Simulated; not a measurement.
# Ta2Se4Pb2, revPBE: a self-consistent calculation at fixed positions

Program: an electronic-structure code (development build), plane waves with its own PAW datasets. The cell is strained, with displaced atoms. It was generated, and needn't be a real material.

## Input

Lengths are in Å, energies in eV and positions fractional. Keys for the starting density, mixing and convergence are left out.

```yaml
crystal:
  lattice:
    - [5.229103, 3.037763, -0.017921]
    - [-1.7858, 3.111836, 0.024763]
    - [-0.058008, 0.044228, 9.168814]
  atoms:
    - { symbol: Ta, position: [0.188778, 0.494277, 0.499718] }
    - { symbol: Ta, position: [0.670029, 0.984023, 0.507981] }
    - { symbol: Se, position: [0.011925, 0.994987, 0.307058] }
    - { symbol: Se, position: [0.488478, 0.496799, 0.317195] }
    - { symbol: Se, position: [0.017714, 0.980592, 0.682477] }
    - { symbol: Se, position: [0.482298, 0.478639, 0.68637] }
    - { symbol: Pb, position: [0.002863, 0.001223, 0.004859] }
    - { symbol: Pb, position: [0.491917, 0.526353, 0.993518] }
kpoints:
  mp_grid: { grid: [3, 5, 2], shift: [0.0, 0.5, 0.0] }
magnetization:
  spin_polarized: false
scf:
  occupations: { method: fermi_dirac, width: 0.0158 }
  lower_state_search: "off"
hamiltonian:
  pseudopotentials: { kind: paw }
  xc: revpbe
basis:
  ecutwfc: 420
```

## Result

- Free energy: -65614.6576 eV per cell, -8201.8322 eV per atom (its zero depends on the PAW datasets)
- Energy extrapolated to zero smearing: -65614.6557 eV per cell
- Valence electrons: 118
- k-points at the start of the run: 16
- Spin: not polarised

Electrons near each atom are the smooth valence density's integral over a sphere (radii in Å: Ta 1.40, Se 1.40, Pb 1.40). The spheres may overlap, only waves up to 11 Å⁻¹ are summed, and the values aren't ionic charges.

| Atom | Electrons |
|---|---|
| Ta 1 | 11.20 |
| Ta 2 | 10.98 |
| Se 3 | 15.10 |
| Se 4 | 15.19 |
| Se 5 | 15.17 |
| Se 6 | 15.26 |
| Pb 7 | 11.95 |
| Pb 8 | 11.94 |

Long-wave Fourier components of the smooth valence density, as the integral over the cell of the density times exp(-iG·r), in electrons:

| h k l | d, Å | Re | Im |
|---|---|---|---|
| 0 0 1 | 9.168 | -21.9 | 0.45 |
| 1 0 0 | 6.047 | -1.11 | -6.65 |
| 1 0 -1 | 5.062 | 1.09 | 3.25 |
| 1 0 1 | 5.034 | 2.07 | 0.32 |
| 0 0 2 | 4.584 | 2.31 | -1.52 |
| 1 0 -2 | 3.664 | -1.52 | 4.37 |
| 1 0 2 | 3.642 | -1.46 | -0.38 |
| 0 1 0 | 3.587 | 0.08 | 1.87 |
| 0 1 1 | 3.357 | 0.79 | 0.25 |
| 0 1 -1 | 3.325 | 0.43 | 1.37 |
| 1 1 0 | 3.093 | 52.7 | 14.0 |
| 1 -1 0 | 3.078 | 54.0 | 10.6 |
| 0 0 3 | 3.056 | 43.2 | 2.53 |
| 2 0 0 | 3.024 | 49.6 | -9.63 |

This state isn't known to be the ground state.
